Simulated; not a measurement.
# SiH4, PBE: a self-consistent calculation at fixed positions

Program: an electronic-structure code (development build), plane waves with its own PAW datasets. The system is an isolated atom, molecule or cluster in a periodic box.

## Input

Lengths are in Å, energies in eV and positions fractional. Keys for the starting density, mixing and convergence are left out.

```yaml
crystal:
  lattice:
    - [13.747212, 0.0, 0.0]
    - [0.0, 13.653627, 0.0]
    - [0.0, 0.0, 13.636298]
  atoms:
    - { symbol: Si, position: [0.491264431, 0.502885767, 0.473920484] }
    - { symbol: H, position: [0.481559411, 0.486080548, 0.576752824] }
    - { symbol: H, position: [0.580167623, 0.540947121, 0.446862345] }
    - { symbol: H, position: [0.473658294, 0.422709982, 0.423247176] }
    - { symbol: H, position: [0.419832377, 0.577290018, 0.453607727] }
kpoints:
  mp_grid: { grid: [1, 1, 1], shift: [0.0, 0.0, 0.0] }
magnetization:
  spin_polarized: false
scf:
  occupations: { method: fixed }
  lower_state_search: "off"
hamiltonian:
  pseudopotentials: { kind: paw }
  xc: pbe
basis:
  ecutwfc: 420
```

## Result

- Free energy: -698.6725 eV per cell, -139.7345 eV per atom (its zero depends on the PAW datasets)
- Valence electrons: 8
- k-points at the start of the run: 1
- Spin: not polarised

Electrons near each atom are the smooth valence density's integral over a sphere (radii in Å: Si 1.40, H 0.66). The spheres may overlap, only waves up to 11 Å⁻¹ are summed, and the values aren't ionic charges.

| Atom | Electrons |
|---|---|
| Si 1 | 4.43 |
| H 2 | 0.76 |
| H 3 | 0.79 |
| H 4 | 0.83 |
| H 5 | 0.75 |

Long-wave Fourier components of the smooth valence density, as its integral over the cell times exp(-iG·r), in electrons:

| h k l | d, Å | Re | Im |
|---|---|---|---|
| 1 0 0 | 13.747 | -7.42 | -0.49 |
| 0 1 0 | 13.654 | -7.42 | 0.25 |
| 0 0 1 | 13.636 | -7.31 | -1.21 |
| 1 1 0 | 9.688 | 6.90 | 0.26 |
| 1 -1 0 | 9.688 | 6.86 | 0.57 |
| 1 0 1 | 9.681 | 6.74 | 1.53 |
| 1 0 -1 | 9.681 | 6.81 | -0.64 |
| 0 1 1 | 9.648 | 6.84 | 0.80 |
| 0 1 -1 | 9.648 | 6.72 | -1.34 |
| 1 1 1 | 7.897 | -6.33 | -1.14 |
| 1 1 -1 | 7.897 | -6.30 | 0.76 |
| 1 -1 1 | 7.897 | -6.21 | -1.51 |
| 1 -1 -1 | 7.897 | -6.31 | 0.40 |
| 2 0 0 | 6.874 | 5.88 | 0.89 |

This state isn't known to be the ground state.
